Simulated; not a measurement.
# Cl6Y2, r2SCAN0: a self-consistent calculation at fixed positions

Program: an electronic-structure code (development build), plane waves with its own PAW datasets. The cell is strained, with displaced atoms. It was generated, and needn't be a real material.

## Input

Lengths are in Å, energies in eV and positions fractional. Keys for the starting density, mixing and convergence are left out.

```yaml
crystal:
  lattice:
    - [3.498981, 6.090625, 0.058665]
    - [3.388469, -6.026576, 0.050281]
    - [2.20238, 0.017139, -6.031933]
  atoms:
    - { symbol: Cl, position: [0.227007, 0.225391, 0.740976] }
    - { symbol: Cl, position: [0.762396, 0.767451, 0.262293] }
    - { symbol: "Y", position: [0.182225, 0.860392, 0.01176] }
    - { symbol: "Y", position: [0.855249, 0.166757, 0.993303] }
    - { symbol: Cl, position: [0.39748, 0.041737, 0.260857] }
    - { symbol: Cl, position: [0.950306, 0.568879, 0.745472] }
    - { symbol: Cl, position: [0.616482, 0.951969, 0.737979] }
    - { symbol: Cl, position: [0.049619, 0.380283, 0.245821] }
kpoints:
  mp_grid: { grid: [2, 2, 2], shift: [0, 0, 0] }
magnetization:
  spin_polarized: false
scf:
  occupations: { method: fermi_dirac }
hamiltonian:
  pseudopotentials: { kind: paw }
  xc: r2scan0
basis:
  ecutwfc: 500
```

## Result

The hybrid ran on the mesh above. Its free energy and density were then corrected to a 3×3×3 mesh, by adding the change that an r2SCAN run showed between the two meshes.

- Free energy: -14239.1747 eV per cell, -1779.8968 eV per atom (its zero depends on the PAW datasets)
- Valence electrons: 64
- k-points at the start of the run: 8
- Spin: not polarised

Electrons near each atom are the smooth valence density's integral over a sphere (radii in Å: Cl 1.28, Y 1.40). The spheres may overlap, only waves up to 11 Å⁻¹ are summed, and the values aren't ionic charges.

| Atom | Electrons |
|---|---|
| Cl 1 | 6.26 |
| Cl 2 | 6.23 |
| Y 3 | 8.64 |
| Y 4 | 8.75 |
| Cl 5 | 6.28 |
| Cl 6 | 6.24 |
| Cl 7 | 6.24 |
| Cl 8 | 6.28 |

Long-wave Fourier components of the smooth valence density, as its integral over the cell times exp(-iG·r), in electrons:

| h k l | d, Å | Re | Im |
|---|---|---|---|
| 0 0 1 | 6.066 | 15.3 | -0.22 |
| 1 -1 0 | 6.058 | -8.94 | 2.04 |
| 1 0 0 | 5.775 | 12.0 | -0.45 |
| 0 1 0 | 5.690 | 12.5 | -2.10 |
| 1 0 1 | 4.965 | 8.13 | -0.53 |
| 0 1 1 | 4.914 | 10.3 | -2.12 |
| 1 -1 -1 | 4.288 | -4.88 | 1.08 |
| 1 -1 1 | 4.284 | -6.86 | -0.27 |
| 1 0 -1 | 3.682 | 7.09 | -1.45 |
| 0 1 -1 | 3.659 | 4.43 | -0.10 |
| 2 -1 0 | 3.459 | -14.5 | 2.38 |
| 1 -2 0 | 3.404 | -12.2 | -0.65 |
| 1 1 1 | 3.363 | 8.59 | -2.82 |
| 2 -1 1 | 3.258 | 11.8 | 0.38 |

This state isn't known to be the ground state.
